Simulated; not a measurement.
# Am2O4, PBE +U: a self-consistent calculation at fixed positions

Program: an electronic-structure code (development build), plane waves with its own PAW datasets. The cell is a known structure type with other elements put in, at an estimated volume. It was generated, and needn't be a real material.

## Input

Lengths are in Å, energies in eV and positions fractional. Keys for the starting density, mixing and convergence are left out.

```yaml
crystal:
  lattice:
    - [2.68942276, 2.68942276, 0.0]
    - [-2.68942276, 2.68942276, 0.0]
    - [0.0, 0.0, 5.37884553]
  atoms:
    - { symbol: Am, position: [0.0, 0.0, 0.0], spin: 5.0 }
    - { symbol: Am, position: [0.5, 0.5, 0.5], spin: 5.0 }
    - { symbol: O, position: [0.5, 0.0, 0.25] }
    - { symbol: O, position: [0.0, 0.5, 0.75] }
    - { symbol: O, position: [0.5, 0.0, 0.75] }
    - { symbol: O, position: [0.0, 0.5, 0.25] }
kpoints:
  mp_grid: { grid: [5, 5, 4], shift: [0.0, 0.0, 0.5] }
magnetization:
  spin_polarized: true
scf:
  occupations: { method: fermi_dirac, width: 0.0446 }
hamiltonian:
  pseudopotentials: { kind: paw }
  xc: pbe
  hubbard:
    projectors: all-electron-ortho-atomic
    sites: [{ species: Am, l: f, u_eff: 3.99 }]
basis:
  ecutwfc: 420
```

## Result

- Free energy: -33503.4778 eV per cell, -5583.9130 eV per atom (its zero depends on the PAW datasets)
- Energy extrapolated to zero smearing: -33503.4649 eV per cell
- Valence electrons: 58
- k-points at the start of the run: 12
- Spin: collinear
- Total spin moment of the cell: about 10.0 μB

Electrons near each atom are the smooth valence density's integral over a sphere (radii in Å: Am 1.40, O 0.95). The spheres may overlap, only waves up to 11 Å⁻¹ are summed, and the values aren't ionic charges. The spin moments are the program's own, from other spheres that don't overlap.

| Atom | Electrons | Spin moment, μB |
|---|---|---|
| Am 1 | 14.46 | 5.07 |
| Am 2 | 14.46 | 5.07 |
| O 3 | 5.69 | -0.31 |
| O 4 | 5.69 | -0.31 |
| O 5 | 5.69 | -0.31 |
| O 6 | 5.69 | -0.31 |

Long-wave Fourier components of the smooth valence density, as the integral over the cell of the density times exp(-iG·r), in electrons:

| h k l | d, Å | Re | Im |
|---|---|---|---|
| 0 1 1 | 3.106 | 17.9 | 0.00 |
| 0 1 -1 | 3.106 | 17.9 | 0.00 |
| 1 0 1 | 3.106 | 17.9 | 0.00 |
| 1 0 -1 | 3.106 | 17.9 | 0.00 |
| 0 0 2 | 2.689 | -1.71 | 0.00 |
| 1 1 0 | 2.689 | -1.71 | 0.00 |
| 1 -1 0 | 2.689 | -1.71 | 0.00 |
| 1 1 2 | 1.902 | 19.4 | 0.00 |
| 1 1 -2 | 1.902 | 19.4 | 0.00 |
| 1 -1 2 | 1.902 | 19.4 | 0.00 |
| 1 -1 -2 | 1.902 | 19.4 | 0.00 |
| 0 2 0 | 1.902 | 19.4 | 0.00 |
| 2 0 0 | 1.902 | 19.4 | 0.00 |
| 0 1 3 | 1.622 | 5.34 | 0.00 |

This state isn't known to be the ground state. An open f shell has many self-consistent states, and a run often ends in a higher one.
